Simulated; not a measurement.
# NaNbO3, B3LYP: a self-consistent calculation at fixed positions

Program: an electronic-structure code (development build), plane waves with its own PAW datasets. The cell is strained, with displaced atoms. It was generated, and needn't be a real material.

## Input

Lengths are in Å, energies in eV and positions fractional. Keys for the starting density, mixing and convergence are left out.

```yaml
crystal:
  lattice:
    - [3.913014, -0.065194, 0.038535]
    - [-0.065194, 4.004468, -0.074989]
    - [0.038535, -0.074989, 3.825174]
  atoms:
    - { symbol: Na, position: [0.01241, 0.023862, 0.996723] }
    - { symbol: Nb, position: [0.497653, 0.495314, 0.49585] }
    - { symbol: O, position: [0.510768, 0.499171, 0.987515] }
    - { symbol: O, position: [0.974446, 0.498846, 0.479458] }
    - { symbol: O, position: [0.485316, 0.995341, 0.502079] }
kpoints:
  mp_grid: { grid: [2, 2, 2], shift: [0, 0, 0] }
magnetization:
  spin_polarized: false
scf:
  occupations: { method: fermi_dirac, width: 0.0216 }
hamiltonian:
  pseudopotentials: { kind: paw }
  xc: b3lyp
basis:
  ecutwfc: 420
```

## Result

The hybrid ran on the mesh above. Its free energy and density were then corrected to a 5×5×5 mesh, by adding the change that a BLYP run showed between the two meshes.

- Free energy: -7767.1720 eV per cell, -1553.4344 eV per atom (its zero depends on the PAW datasets)
- Valence electrons: 40
- k-points at the start of the run: 8
- Spin: not polarised

Electrons near each atom are the smooth valence density's integral over a sphere (radii in Å: Na 1.40, Nb 1.40, O 0.95). The spheres may overlap, only waves up to 11 Å⁻¹ are summed, and the values aren't ionic charges.

| Atom | Electrons |
|---|---|
| Na 1 | 8.23 |
| Nb 2 | 12.23 |
| O 3 | 5.89 |
| O 4 | 5.85 |
| O 5 | 5.80 |

Long-wave Fourier components of the smooth valence density, as the integral over the cell of the density times exp(-iG·r), in electrons:

| h k l | d, Å | Re | Im |
|---|---|---|---|
| 0 1 0 | 4.001 | -6.36 | -1.26 |
| 1 0 0 | 3.911 | -6.24 | 0.03 |
| 0 0 1 | 3.823 | -6.02 | -0.25 |
| 1 -1 0 | 2.843 | 8.29 | -0.92 |
| 0 1 -1 | 2.817 | 8.08 | -1.47 |
| 1 0 1 | 2.760 | 8.22 | -1.10 |
| 1 1 0 | 2.752 | 7.98 | -2.72 |
| 0 1 1 | 2.713 | 7.88 | -0.35 |
| 1 0 -1 | 2.708 | 7.94 | 0.23 |
| 1 -1 1 | 2.327 | 12.0 | 1.75 |
| 1 1 -1 | 2.247 | 11.6 | -1.38 |
| 1 -1 -1 | 2.238 | 11.8 | 0.31 |
| 1 1 1 | 2.220 | 11.5 | -0.01 |
| 0 2 0 | 2.000 | 18.1 | -1.09 |

This state isn't known to be the ground state.
